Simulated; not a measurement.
# Hg4As6Br2, r2SCAN with spin-orbit coupling: a self-consistent calculation at fixed positions

Program: an electronic-structure code (development build), plane waves with its own PAW datasets. The cell is a known structure type with other elements put in, at an estimated volume. It was generated, and needn't be a real material.

## Input

Lengths are in Å, energies in eV and positions fractional. Keys for the starting density, mixing and convergence are left out.

```yaml
crystal:
  lattice:
    - [4.127353, 4.686234, 0.0]
    - [4.127353, -4.686234, 0.0]
    - [1.559109, 0.0, -7.80259]
  atoms:
    - { symbol: Hg, position: [0.153, 0.847, 0.0] }
    - { symbol: Hg, position: [0.847, 0.153, 0.5] }
    - { symbol: Hg, position: [0.644, 0.36, 0.914] }
    - { symbol: Hg, position: [0.36, 0.644, 0.414] }
    - { symbol: As, position: [0.168, 0.074, 0.683] }
    - { symbol: As, position: [0.074, 0.168, 0.183] }
    - { symbol: As, position: [0.032, 0.452, 0.961] }
    - { symbol: As, position: [0.452, 0.032, 0.461] }
    - { symbol: As, position: [0.417, 0.323, 0.243] }
    - { symbol: As, position: [0.323, 0.417, 0.743] }
    - { symbol: Br, position: [0.623, 0.883, 0.96] }
    - { symbol: Br, position: [0.883, 0.623, 0.46] }
kpoints:
  mp_grid: { grid: [3, 3, 3], shift: [0.0, 0.0, 0.5] }
magnetization:
  noncollinear: true
  spin_orbit: true
scf:
  occupations: { method: gaussian, width: 0.0103 }
hamiltonian:
  pseudopotentials: { kind: paw_fr }
  xc: r2scan
basis:
  ecutwfc: 500
```

## Result

- Free energy: -89962.0258 eV per cell, -7496.8355 eV per atom (its zero depends on the PAW datasets)
- Energy extrapolated to zero smearing: -89962.0258 eV per cell
- Valence electrons: 184
- k-points at the start of the run: 10
- Spin: spinor wavefunctions, with every site's spin moment under 0.01 μB

Electrons near each atom are the smooth valence density's integral over a sphere (radii in Å: Hg 1.40, As 1.40, Br 1.40). The spheres may overlap, only waves up to 11 Å⁻¹ are summed, and the values aren't ionic charges.

| Atom | Electrons |
|---|---|
| Hg 1 | 18.60 |
| Hg 2 | 18.60 |
| Hg 3 | 18.63 |
| Hg 4 | 18.63 |
| As 5 | 14.16 |
| As 6 | 14.16 |
| As 7 | 14.25 |
| As 8 | 14.25 |
| As 9 | 14.18 |
| As 10 | 14.18 |
| Br 11 | 6.06 |
| Br 12 | 6.06 |

Long-wave Fourier components of the smooth valence density, as its integral over the cell times exp(-iG·r), in electrons:

| h k l | d, Å | Re | Im |
|---|---|---|---|
| 0 1 0 | 6.126 | -0.43 | -34.7 |
| 1 0 0 | 6.126 | -0.43 | -34.7 |
| 0 1 1 | 5.208 | -15.0 | -3.66 |
| 1 0 1 | 5.208 | 15.0 | 3.66 |
| 1 -1 0 | 4.686 | 0.96 | 0.00 |
| 0 1 -1 | 4.505 | -21.7 | 6.13 |
| 1 0 -1 | 4.505 | 21.7 | -6.13 |
| 1 1 0 | 4.047 | 28.2 | -2.78 |
| 1 -1 1 | 4.017 | 9.20 | -29.8 |
| 1 -1 -1 | 4.017 | -9.20 | -29.8 |
| 0 0 2 | 3.901 | 33.0 | 21.8 |
| 0 1 2 | 3.537 | 0.07 | -0.82 |
| 1 0 2 | 3.537 | 0.07 | -0.82 |
| 1 1 2 | 3.132 | 2.99 | 0.83 |

This state isn't known to be the ground state.
